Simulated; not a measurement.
# La2Ti2S2N5, r2SCAN: a self-consistent calculation at fixed positions

Program: an electronic-structure code (development build), plane waves with its own PAW datasets. The cell is a known structure type with other elements put in, then strained and with its atoms displaced. It was generated, and needn't be a real material.

## Input

Lengths are in Å, energies in eV and positions fractional. Keys for the starting density, mixing and convergence are left out.

```yaml
crystal:
  lattice:
    - [0.000726, 3.939394, 0.00184]
    - [3.887708, 0.000726, 0.040095]
    - [1.824089, 1.964547, -11.83366]
  atoms:
    - { symbol: La, position: [0.334416, 0.326206, 0.339559] }
    - { symbol: La, position: [0.656383, 0.676215, 0.667837] }
    - { symbol: Ti, position: [0.07694, 0.062448, 0.844352] }
    - { symbol: Ti, position: [0.923445, 0.903818, 0.155461] }
    - { symbol: S, position: [0.19869, 0.214665, 0.592066] }
    - { symbol: S, position: [0.809704, 0.811342, 0.401832] }
    - { symbol: "N", position: [0.610271, 0.094812, 0.807649] }
    - { symbol: "N", position: [0.11503, 0.611393, 0.807115] }
    - { symbol: "N", position: [0.415847, 0.908891, 0.189479] }
    - { symbol: "N", position: [0.893627, 0.390672, 0.190187] }
    - { symbol: "N", position: [0.002629, 0.985937, 0.004336] }
kpoints:
  mp_grid: { grid: [5, 5, 2], shift: [0.0, 0.5, 0.5] }
magnetization:
  spin_polarized: false
scf:
  occupations: { method: fermi_dirac }
  lower_state_search: "off"
hamiltonian:
  pseudopotentials: { kind: paw }
  xc: r2scan
total_charge: -2
basis:
  ecutwfc: 500
```

## Result

- Free energy: -21267.1893 eV per cell, -1933.3808 eV per atom (its zero depends on the PAW datasets)
- Energy extrapolated to zero smearing: -21267.0574 eV per cell
- Valence electrons: 85
- k-points at the start of the run: 25
- Spin: not polarised

Electrons near each atom are the smooth valence density's integral over a sphere (radii in Å: La 1.40, Ti 1.40, S 1.32, N 1.02). The spheres may overlap, only waves up to 11 Å⁻¹ are summed, and the values aren't ionic charges.

| Atom | Electrons |
|---|---|
| La 1 | 8.37 |
| La 2 | 8.39 |
| Ti 3 | 11.99 |
| Ti 4 | 12.17 |
| S 5 | 5.57 |
| S 6 | 5.59 |
| N 7 | 4.86 |
| N 8 | 4.90 |
| N 9 | 4.82 |
| N 10 | 4.84 |
| N 11 | 4.90 |

Long-wave Fourier components of the smooth valence density, as its integral over the cell times exp(-iG·r), in electrons:

| h k l | d, Å | Re | Im |
|---|---|---|---|
| 0 0 1 | 11.853 | 5.06 | 0.00 |
| 0 0 2 | 5.926 | -20.7 | -0.02 |
| 0 0 3 | 3.951 | -14.1 | -1.50 |
| 1 0 0 | 3.887 | 15.3 | 0.07 |
| 1 0 1 | 3.885 | 16.2 | 0.12 |
| 0 1 0 | 3.849 | 16.6 | 1.79 |
| 0 1 1 | 3.823 | 14.7 | 1.88 |
| 1 0 -1 | 3.527 | 9.67 | 0.78 |
| 1 0 2 | 3.524 | 11.1 | -0.64 |
| 0 1 -1 | 3.517 | 11.1 | 1.33 |
| 0 1 2 | 3.460 | 9.62 | -0.02 |
| 0 1 -2 | 3.037 | -6.90 | -1.53 |
| 1 0 -2 | 3.031 | -6.27 | -0.90 |
| 1 0 3 | 3.029 | -6.91 | -0.37 |

This state isn't known to be the ground state.
